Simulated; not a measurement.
# In4Nd11YN4, RPBE: a self-consistent calculation at fixed positions

Program: an electronic-structure code (development build), plane waves with its own PAW datasets. The cell is a crystal's, with a point defect. It was generated, and needn't be a real material.

## Input

Lengths are in Å, energies in eV and positions fractional. Keys for the starting density, mixing and convergence are left out.

```yaml
crystal:
  lattice:
    - [5.10552, 0.009709, -5.104393]
    - [-0.03902, 10.167007, -0.058439]
    - [5.082535, -0.048729, 5.081408]
  atoms:
    - { symbol: In, position: [0.983512, 0.013636, 0.976073] }
    - { symbol: In, position: [0.019105, 0.503874, 0.999941] }
    - { symbol: In, position: [0.497537, 0.991171, 0.494349] }
    - { symbol: In, position: [0.511284, 0.488498, 0.499069] }
    - { symbol: Nd, position: [0.287324, 0.261141, 0.254491] }
    - { symbol: "Y", position: [0.229958, 0.737661, 0.269313] }
    - { symbol: Nd, position: [0.741091, 0.24397, 0.7598] }
    - { symbol: Nd, position: [0.761368, 0.75459, 0.741236] }
    - { symbol: Nd, position: [0.221776, 0.247909, 0.772556] }
    - { symbol: Nd, position: [0.247596, 0.76412, 0.748839] }
    - { symbol: Nd, position: [0.759409, 0.228389, 0.262995] }
    - { symbol: Nd, position: [0.736718, 0.738972, 0.24705] }
    - { symbol: Nd, position: [0.975401, 0.994848, 0.533305] }
    - { symbol: Nd, position: [0.021589, 0.502581, 0.498027] }
    - { symbol: Nd, position: [0.499807, 0.997344, 0.997873] }
    - { symbol: Nd, position: [0.501881, 0.487898, 0.980813] }
    - { symbol: "N", position: [0.002677, 0.243215, 0.503801] }
    - { symbol: "N", position: [0.99621, 0.764316, 0.505376] }
    - { symbol: "N", position: [0.504397, 0.236535, 0.012304] }
    - { symbol: "N", position: [0.49925, 0.749373, 0.00047] }
kpoints:
  mp_grid: { grid: [3, 2, 3], shift: [0.0, 0.5, 0.0] }
magnetization:
  spin_polarized: false
scf:
  occupations: { method: fermi_dirac }
  lower_state_search: "off"
hamiltonian:
  pseudopotentials: { kind: paw }
  xc: rpbe
basis:
  ecutwfc: 420
```

## Result

- Free energy: -108573.0197 eV per cell, -5428.6510 eV per atom (its zero depends on the PAW datasets)
- Energy extrapolated to zero smearing: -108569.8370 eV per cell
- Valence electrons: 237
- k-points at the start of the run: 9
- Spin: not polarised

Electrons near each atom are the smooth valence density's integral over a sphere (radii in Å: In 1.40, Nd 1.40, Y 1.40, N 1.02). The spheres may overlap, only waves up to 11 Å⁻¹ are summed, and the values aren't ionic charges.

| Atom | Electrons |
|---|---|
| In 1 | 11.49 |
| In 2 | 11.44 |
| In 3 | 11.45 |
| In 4 | 11.44 |
| Nd 5 | 11.58 |
| Y 6 | 8.83 |
| Nd 7 | 11.57 |
| Nd 8 | 11.58 |
| Nd 9 | 11.56 |
| Nd 10 | 11.55 |
| Nd 11 | 11.55 |
| Nd 12 | 11.53 |
| Nd 13 | 11.63 |
| Nd 14 | 11.53 |
| Nd 15 | 11.57 |
| Nd 16 | 11.53 |
| N 17 | 4.71 |
| N 18 | 4.81 |
| N 19 | 4.79 |
| N 20 | 4.70 |

Long-wave Fourier components of the smooth valence density, as its integral over the cell times exp(-iG·r), in electrons:

| h k l | d, Å | Re | Im |
|---|---|---|---|
| 0 1 0 | 10.166 | 2.40 | -3.86 |
| 1 0 0 | 7.220 | 0.23 | 4.04 |
| 0 0 1 | 7.186 | -0.52 | 7.71 |
| 0 1 -1 | 5.906 | 2.59 | -9.47 |
| 1 1 0 | 5.894 | -1.55 | 8.86 |
| 1 -1 0 | 5.879 | 2.38 | 4.04 |
| 0 1 1 | 5.831 | -2.72 | 0.97 |
| 1 0 1 | 5.094 | -14.7 | 5.64 |
| 1 0 -1 | 5.093 | -18.5 | -8.54 |
| 0 2 0 | 5.083 | -14.1 | -0.38 |
| 1 1 -1 | 4.574 | -6.61 | -8.15 |
| 1 -1 1 | 4.568 | -0.02 | 3.67 |
| 1 1 1 | 4.540 | 1.75 | 5.99 |
| 1 -1 -1 | 4.532 | 1.24 | -1.54 |

This state isn't known to be the ground state.
